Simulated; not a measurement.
# O8YCu4Ba2, a composed functional: a self-consistent calculation at fixed positions

Program: an electronic-structure code (development build), plane waves with its own PAW datasets. The cell matches entry 1534756 of the Crystallography Open Database, at 0.990 times its volume per atom.

## Input

Lengths are in Å, energies in eV and positions fractional. Keys for the starting density, mixing and convergence are left out.

```yaml
crystal:
  lattice:
    - [-3.82618339, 0.0, 0.0]
    - [0.0, -1.92819269, 13.55650685]
    - [0.0, 1.92819269, 13.55650685]
  atoms:
    - { symbol: O, position: [0.0, 0.14528, 0.14528] }
    - { symbol: O, position: [0.0, 0.85472, 0.85472] }
    - { symbol: O, position: [0.0, 0.71819, 0.71819] }
    - { symbol: O, position: [0.0, 0.28181, 0.28181] }
    - { symbol: "Y", position: [0.5, 0.5, 0.5] }
    - { symbol: Cu, position: [0.0, 0.06155, 0.06155] }
    - { symbol: Cu, position: [0.0, 0.93845, 0.93845] }
    - { symbol: O, position: [0.5, 0.05248, 0.05248] }
    - { symbol: O, position: [0.5, 0.94752, 0.94752] }
    - { symbol: Ba, position: [0.5, 0.63485, 0.63485] }
    - { symbol: Ba, position: [0.5, 0.36515, 0.36515] }
    - { symbol: O, position: [0.0, 0.55227, 0.55227] }
    - { symbol: O, position: [0.0, 0.44773, 0.44773] }
    - { symbol: Cu, position: [0.0, 0.21299, 0.21299] }
    - { symbol: Cu, position: [0.0, 0.78701, 0.78701] }
kpoints:
  mp_grid: { grid: [5, 5, 5], shift: [0.0, 0.5, 0.5] }
magnetization:
  spin_polarized: false
scf:
  occupations: { method: fermi_dirac }
  lower_state_search: "off"
hamiltonian:
  pseudopotentials: { kind: paw }
  xc: { exchange: rpw86, correlation: vwn5 }
basis:
  ecutwfc: 420
```

## Result

- Free energy: -47469.9681 eV per cell, -3164.6645 eV per atom (its zero depends on the PAW datasets)
- Energy extrapolated to zero smearing: -47469.9084 eV per cell
- Valence electrons: 155
- k-points at the start of the run: 27
- Spin: not polarised

Electrons near each atom are the smooth valence density's integral over a sphere (radii in Å: O 0.95, Y 1.40, Cu 1.40, Ba 1.40). The spheres may overlap, only waves up to 11 Å⁻¹ are summed, and the values aren't ionic charges.

| Atom | Electrons |
|---|---|
| O 1 | 5.71 |
| O 2 | 5.71 |
| O 3 | 5.70 |
| O 4 | 5.70 |
| Y 5 | 8.97 |
| Cu 6 | 19.18 |
| Cu 7 | 19.18 |
| O 8 | 5.76 |
| O 9 | 5.76 |
| Ba 10 | 7.39 |
| Ba 11 | 7.39 |
| O 12 | 5.76 |
| O 13 | 5.76 |
| Cu 14 | 19.41 |
| Cu 15 | 19.41 |

Long-wave Fourier components of the smooth valence density, as its integral over the cell times exp(-iG·r), in electrons:

| h k l | d, Å | Re | Im |
|---|---|---|---|
| 0 1 1 | 13.556 | 6.36 | 0.00 |
| 0 2 2 | 6.778 | 19.7 | 0.00 |
| 0 3 3 | 4.519 | -21.4 | 0.00 |
| 1 0 0 | 3.826 | 67.1 | 0.00 |
| 0 0 1 | 3.818 | 27.6 | 0.00 |
| 0 1 0 | 3.818 | 27.6 | 0.00 |
| 1 1 1 | 3.682 | -22.6 | 0.00 |
| 1 -1 -1 | 3.682 | -22.6 | 0.00 |
| 0 1 2 | 3.547 | -9.92 | 0.00 |
| 0 2 1 | 3.547 | -9.92 | 0.00 |
| 0 4 4 | 3.389 | -37.6 | 0.00 |
| 1 2 2 | 3.332 | 19.0 | 0.00 |
| 1 -2 -2 | 3.332 | 19.0 | 0.00 |
| 0 2 3 | 3.143 | 5.14 | 0.00 |

This state isn't known to be the ground state.
